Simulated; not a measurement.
# Sn2Al2Sr3, PBE: a self-consistent calculation at fixed positions

Program: an electronic-structure code (development build), plane waves with its own PAW datasets. The cell matches entry 7222228 of the Crystallography Open Database, at 0.973 times its volume per atom.

## Input

Lengths are in Å, energies in eV and positions fractional. Keys for the starting density, mixing and convergence are left out.

```yaml
crystal:
  lattice:
    - [0.0, 0.0, 4.898557]
    - [4.42396, 0.0, 0.0]
    - [2.21198, 9.806527, -2.449279]
  atoms:
    - { symbol: Sn, position: [0.3584, 0.6416, 0.7168] }
    - { symbol: Sn, position: [0.6416, 0.3584, 0.2832] }
    - { symbol: Al, position: [0.4351, 0.0649, 0.8702] }
    - { symbol: Al, position: [0.5649, 0.9351, 0.1298] }
    - { symbol: Sr, position: [0.0, 0.5, 0.0] }
    - { symbol: Sr, position: [0.1832, 0.8168, 0.3664] }
    - { symbol: Sr, position: [0.8168, 0.1832, 0.6336] }
kpoints:
  mp_grid: { grid: [4, 4, 2], shift: [0.5, 0.0, 0.5] }
magnetization:
  spin_polarized: false
scf:
  occupations: { method: fermi_dirac, width: 0.0552 }
  lower_state_search: "off"
hamiltonian:
  pseudopotentials: { kind: paw }
  xc: pbe
basis:
  ecutwfc: 420
```

## Result

- Free energy: -23759.5628 eV per cell, -3394.2233 eV per atom (its zero depends on the PAW datasets)
- Energy extrapolated to zero smearing: -23759.5496 eV per cell
- Valence electrons: 64
- k-points at the start of the run: 16
- Spin: not polarised

Electrons near each atom are the smooth valence density's integral over a sphere (radii in Å: Sn 1.40, Al 1.40, Sr 1.40). The spheres may overlap, only waves up to 11 Å⁻¹ are summed, and the values aren't ionic charges.

| Atom | Electrons |
|---|---|
| Sn 1 | 12.41 |
| Sn 2 | 12.41 |
| Al 3 | 2.10 |
| Al 4 | 2.10 |
| Sr 5 | 8.01 |
| Sr 6 | 8.04 |
| Sr 7 | 8.04 |

Long-wave Fourier components of the smooth valence density, as its integral over the cell times exp(-iG·r), in electrons:

| h k l | d, Å | Re | Im |
|---|---|---|---|
| 0 0 1 | 9.806 | -4.91 | 0.00 |
| 0 0 2 | 4.903 | -15.2 | 0.00 |
| 1 0 0 | 4.753 | -4.27 | 0.00 |
| 1 0 -1 | 4.753 | -4.27 | 0.00 |
| 0 1 0 | 4.316 | -11.9 | 0.00 |
| 0 1 1 | 4.316 | -11.9 | 0.00 |
| 1 0 -2 | 3.920 | 11.6 | 0.00 |
| 1 0 1 | 3.920 | 11.6 | 0.00 |
| 0 1 2 | 3.664 | 1.45 | 0.00 |
| 0 1 -1 | 3.664 | 1.44 | 0.00 |
| 1 1 0 | 3.283 | 21.3 | 0.00 |
| 1 -1 -1 | 3.283 | 21.3 | 0.00 |
| 0 0 3 | 3.269 | 22.8 | 0.00 |
| 1 1 1 | 3.113 | -15.6 | 0.00 |

This state isn't known to be the ground state.
